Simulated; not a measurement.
# Gd3Ag3Li3, a composed functional: a self-consistent calculation at fixed positions

Program: an electronic-structure code (development build), plane waves with its own PAW datasets. The cell is a known structure type with other elements put in, at an estimated volume. It was generated, and needn't be a real material.

## Input

Lengths are in Å, energies in eV and positions fractional. Keys for the starting density, mixing and convergence are left out.

```yaml
crystal:
  lattice:
    - [3.474101, 6.017318, 0.0]
    - [-3.474101, 6.017318, 0.0]
    - [0.0, 0.0, 4.257025]
  atoms:
    - { symbol: Gd, position: [0.5618, 0.4382, 0.5] }
    - { symbol: Gd, position: [0.4382, 0.0, 0.5] }
    - { symbol: Gd, position: [0.0, 0.5618, 0.5] }
    - { symbol: Ag, position: [0.2434, 0.7566, 0.0] }
    - { symbol: Ag, position: [0.7566, 0.0, 0.0] }
    - { symbol: Ag, position: [0.0, 0.2434, 0.0] }
    - { symbol: Li, position: [0.6667, 0.6666, 0.0] }
    - { symbol: Li, position: [0.3333, 0.3334, 0.0] }
    - { symbol: Li, position: [0.0, 0.0, 0.5] }
kpoints:
  mp_grid: { grid: [3, 3, 4], shift: [0.0, 0.0, 0.0] }
magnetization:
  spin_polarized: false
scf:
  occupations: { method: fermi_dirac }
hamiltonian:
  pseudopotentials: { kind: paw }
  xc: { exchange: r2scan, correlation: pbesol }
basis:
  ecutwfc: 500
```

## Result

- Free energy: -51502.6424 eV per cell, -5722.5158 eV per atom (its zero depends on the PAW datasets)
- Energy extrapolated to zero smearing: -51502.4730 eV per cell
- Valence electrons: 120
- k-points at the start of the run: 19 (the crystal's symmetry wasn't imposed)
- Spin: not polarised

Electrons near each atom are the smooth valence density's integral over a sphere (radii in Å: Gd 1.40, Ag 1.40, Li 1.40). The spheres may overlap, only waves up to 11 Å⁻¹ are summed, and the values aren't ionic charges.

| Atom | Electrons |
|---|---|
| Gd 1 | 15.91 |
| Gd 2 | 15.90 |
| Gd 3 | 15.91 |
| Ag 4 | 18.19 |
| Ag 5 | 18.19 |
| Ag 6 | 18.19 |
| Li 7 | 3.00 |
| Li 8 | 3.00 |
| Li 9 | 2.89 |

Long-wave Fourier components of the smooth valence density, as its integral over the cell times exp(-iG·r), in electrons:

| h k l | d, Å | Re | Im |
|---|---|---|---|
| 0 1 0 | 6.017 | 5.36 | 0.00 |
| 1 0 0 | 6.017 | 5.36 | 0.00 |
| 1 1 0 | 6.017 | 5.36 | 0.00 |
| 0 0 1 | 4.257 | 8.36 | 0.00 |
| 1 0 1 | 3.475 | 21.1 | 0.00 |
| 1 0 -1 | 3.475 | 21.1 | 0.00 |
| 0 1 1 | 3.475 | 21.1 | 0.00 |
| 0 1 -1 | 3.475 | 21.1 | 0.00 |
| 1 1 1 | 3.475 | 21.1 | 0.00 |
| 1 1 -1 | 3.475 | 21.1 | 0.00 |
| 1 -1 0 | 3.474 | -20.1 | 9.59 |
| 2 1 0 | 3.474 | -20.1 | -9.59 |
| 1 2 0 | 3.474 | -20.1 | 9.59 |
| 0 2 0 | 3.009 | 13.0 | 0.00 |

This state isn't known to be the ground state.
